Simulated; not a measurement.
# I3CsGe, PBEsol with spin-orbit coupling: a self-consistent calculation at fixed positions

Program: an electronic-structure code (development build), plane waves with its own PAW datasets. The cell is strained, with displaced atoms. It was generated, and needn't be a real material.

## Input

Lengths are in Å, energies in eV and positions fractional. Keys for the starting density, mixing and convergence are left out.

```yaml
crystal:
  lattice:
    - [4.208853, 2.470353, 3.432264]
    - [-4.300619, 2.536308, 3.495703]
    - [0.011236, -4.914366, 3.401009]
  atoms:
    - { symbol: I, position: [0.475029, 0.976542, 0.476881] }
    - { symbol: I, position: [0.471349, 0.532294, 0.039763] }
    - { symbol: I, position: [0.003926, 0.463573, 0.561753] }
    - { symbol: Cs, position: [0.061704, 0.999787, 0.945905] }
    - { symbol: Ge, position: [0.518403, 0.586795, 0.5759] }
kpoints:
  mp_grid: { grid: [3, 3, 3], shift: [0.5, 0.0, 0.5] }
magnetization:
  noncollinear: true
  spin_orbit: true
scf:
  occupations: { method: methfessel_paxton, width: 0.0103 }
hamiltonian:
  pseudopotentials: { kind: paw_fr }
  xc: pbesol
basis:
  ecutwfc: 420
```

## Result

- Free energy: -32152.8832 eV per cell, -6430.5766 eV per atom (its zero depends on the PAW datasets)
- Energy extrapolated to zero smearing: -32152.8832 eV per cell
- Valence electrons: 74
- k-points at the start of the run: 14
- Spin: spinor wavefunctions, with every site's spin moment under 0.01 μB

Electrons near each atom are the smooth valence density's integral over a sphere (radii in Å: I 1.40, Cs 1.40, Ge 1.40). The spheres may overlap, only waves up to 11 Å⁻¹ are summed, and the values aren't ionic charges.

| Atom | Electrons |
|---|---|
| I 1 | 15.17 |
| I 2 | 15.09 |
| I 3 | 15.08 |
| Cs 4 | 6.68 |
| Ge 5 | 12.65 |

Long-wave Fourier components of the smooth valence density, as its integral over the cell times exp(-iG·r), in electrons:

| h k l | d, Å | Re | Im |
|---|---|---|---|
| 0 1 0 | 6.094 | -18.4 | 8.22 |
| 0 0 1 | 5.975 | -18.7 | 7.68 |
| 1 0 0 | 5.966 | -20.5 | -6.34 |
| 0 1 -1 | 4.303 | 0.60 | 4.41 |
| 1 1 0 | 4.272 | 1.48 | -15.6 |
| 1 -1 0 | 4.254 | 1.35 | 10.7 |
| 1 0 -1 | 4.247 | 3.26 | -9.15 |
| 0 1 1 | 4.231 | -0.60 | -7.97 |
| 1 0 1 | 4.197 | 1.88 | 3.31 |
| 1 1 -1 | 3.509 | 24.7 | 10.0 |
| 1 -1 1 | 3.471 | 25.1 | -3.24 |
| 1 -1 -1 | 3.460 | 28.0 | -3.98 |
| 1 1 1 | 3.442 | 31.5 | 8.95 |
| 0 2 0 | 3.047 | 36.0 | -5.01 |

This state isn't known to be the ground state.
